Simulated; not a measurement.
# Cu4BaAs2, a composed functional: a self-consistent calculation at fixed positions

Program: an electronic-structure code (development build), plane waves with its own PAW datasets. The cell is strained, with displaced atoms. It was generated, and needn't be a real material.

## Input

Lengths are in Å, energies in eV and positions fractional. Keys for the starting density, mixing and convergence are left out.

```yaml
crystal:
  lattice:
    - [2.014797, 3.549354, 0.059494]
    - [-2.130453, 3.616129, 0.050507]
    - [0.05587, -2.266121, 8.134033]
  atoms:
    - { symbol: Cu, position: [0.136836, 0.151076, 0.420758] }
    - { symbol: Cu, position: [0.811513, 0.922166, 0.582349] }
    - { symbol: Cu, position: [0.383461, 0.473207, 0.307929] }
    - { symbol: Cu, position: [0.580854, 0.567401, 0.701121] }
    - { symbol: Ba, position: [0.071792, 0.935576, 0.009425] }
    - { symbol: As, position: [0.252549, 0.234332, 0.727848] }
    - { symbol: As, position: [0.742574, 0.712757, 0.256879] }
kpoints:
  mp_grid: { grid: [5, 5, 3], shift: [0.5, 0.5, 0.0] }
magnetization:
  spin_polarized: false
scf:
  occupations: { method: fermi_dirac }
  lower_state_search: "off"
hamiltonian:
  pseudopotentials: { kind: paw }
  xc: { exchange: { rpbe: 0.65, pbe: 0.35 }, correlation: pbe }
basis:
  ecutwfc: 420
```

## Result

- Free energy: -42191.3831 eV per cell, -6027.3404 eV per atom (its zero depends on the PAW datasets)
- Energy extrapolated to zero smearing: -42191.3614 eV per cell
- Valence electrons: 116
- k-points at the start of the run: 38
- Spin: not polarised

Electrons near each atom are the smooth valence density's integral over a sphere (radii in Å: Cu 1.40, Ba 1.40, As 1.40). The spheres may overlap, only waves up to 11 Å⁻¹ are summed, and the values aren't ionic charges.

| Atom | Electrons |
|---|---|
| Cu 1 | 18.62 |
| Cu 2 | 18.61 |
| Cu 3 | 18.87 |
| Cu 4 | 18.78 |
| Ba 5 | 7.49 |
| As 6 | 14.35 |
| As 7 | 14.38 |

Long-wave Fourier components of the smooth valence density, as its integral over the cell times exp(-iG·r), in electrons:

| h k l | d, Å | Re | Im |
|---|---|---|---|
| 0 0 1 | 8.168 | -38.0 | 0.02 |
| 0 0 2 | 4.084 | -26.4 | -1.77 |
| 0 1 0 | 3.604 | -4.04 | 0.02 |
| 1 1 -1 | 3.527 | -1.41 | -0.91 |
| 1 0 0 | 3.510 | -5.83 | -2.17 |
| 0 1 -1 | 3.477 | -9.73 | -0.10 |
| 1 1 0 | 3.465 | -3.57 | -4.10 |
| 1 0 -1 | 3.381 | 5.91 | 2.39 |
| 0 1 1 | 3.143 | -3.26 | 12.4 |
| 1 0 1 | 3.089 | -10.0 | -5.06 |
| 1 1 -2 | 3.051 | -3.68 | 3.25 |
| 1 1 1 | 2.934 | 9.33 | -0.34 |
| 0 1 -2 | 2.906 | 19.3 | 1.74 |
| 1 0 -2 | 2.842 | 2.06 | -2.35 |

This state isn't known to be the ground state.
